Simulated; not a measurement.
# Nd2Sb4Cu2, PBE: a self-consistent calculation at fixed positions

Program: an electronic-structure code (development build), plane waves with its own PAW datasets. The cell matches entry 1526714 of the Crystallography Open Database, at 1.027 times its volume per atom.

## Input

Lengths are in Å, energies in eV and positions fractional. Keys for the starting density, mixing and convergence are left out.

```yaml
crystal:
  lattice:
    - [4.327248, 0.0, 0.0]
    - [0.0, 4.327248, 0.0]
    - [0.0, 0.0, 10.155893]
  atoms:
    - { symbol: Nd, position: [0.25, 0.25, 0.2518] }
    - { symbol: Nd, position: [0.75, 0.75, 0.7482] }
    - { symbol: Sb, position: [0.25, 0.25, 0.6561] }
    - { symbol: Sb, position: [0.75, 0.75, 0.3439] }
    - { symbol: Sb, position: [0.75, 0.25, 0.5] }
    - { symbol: Sb, position: [0.25, 0.75, 0.5] }
    - { symbol: Cu, position: [0.75, 0.25, 0.0] }
    - { symbol: Cu, position: [0.25, 0.75, 0.0] }
kpoints:
  mp_grid: { grid: [4, 4, 2], shift: [0.0, 0.0, 0.0] }
magnetization:
  spin_polarized: false
scf:
  occupations: { method: fermi_dirac }
  lower_state_search: "off"
hamiltonian:
  pseudopotentials: { kind: paw }
  xc: pbe
basis:
  ecutwfc: 420
```

## Result

- Free energy: -53841.1054 eV per cell, -6730.1382 eV per atom (its zero depends on the PAW datasets)
- Energy extrapolated to zero smearing: -53840.4997 eV per cell
- Valence electrons: 126
- k-points at the start of the run: 12
- Spin: not polarised

Electrons near each atom are the smooth valence density's integral over a sphere (radii in Å: Nd 1.40, Sb 1.40, Cu 1.40). The spheres may overlap, only waves up to 11 Å⁻¹ are summed, and the values aren't ionic charges.

| Atom | Electrons |
|---|---|
| Nd 1 | 11.59 |
| Nd 2 | 11.59 |
| Sb 3 | 13.49 |
| Sb 4 | 13.49 |
| Sb 5 | 13.57 |
| Sb 6 | 13.57 |
| Cu 7 | 18.09 |
| Cu 8 | 18.09 |

Long-wave Fourier components of the smooth valence density, as its integral over the cell times exp(-iG·r), in electrons:

| h k l | d, Å | Re | Im |
|---|---|---|---|
| 0 0 1 | 10.156 | -7.35 | 0.00 |
| 0 0 2 | 5.078 | 28.6 | 0.00 |
| 0 1 1 | 3.981 | 0.52 | 0.00 |
| 0 1 -1 | 3.981 | -0.52 | 0.00 |
| 1 0 1 | 3.981 | 0.52 | 0.00 |
| 1 0 -1 | 3.981 | -0.52 | 0.00 |
| 0 0 3 | 3.385 | 31.1 | 0.00 |
| 0 1 2 | 3.294 | -17.1 | 0.00 |
| 0 1 -2 | 3.294 | 17.1 | 0.00 |
| 1 0 2 | 3.294 | -17.1 | 0.00 |
| 1 0 -2 | 3.294 | 17.1 | 0.00 |
| 1 1 0 | 3.060 | 15.9 | 0.00 |
| 1 -1 0 | 3.060 | -15.9 | 0.00 |
| 1 1 1 | 2.930 | 21.2 | 0.00 |

This state isn't known to be the ground state.
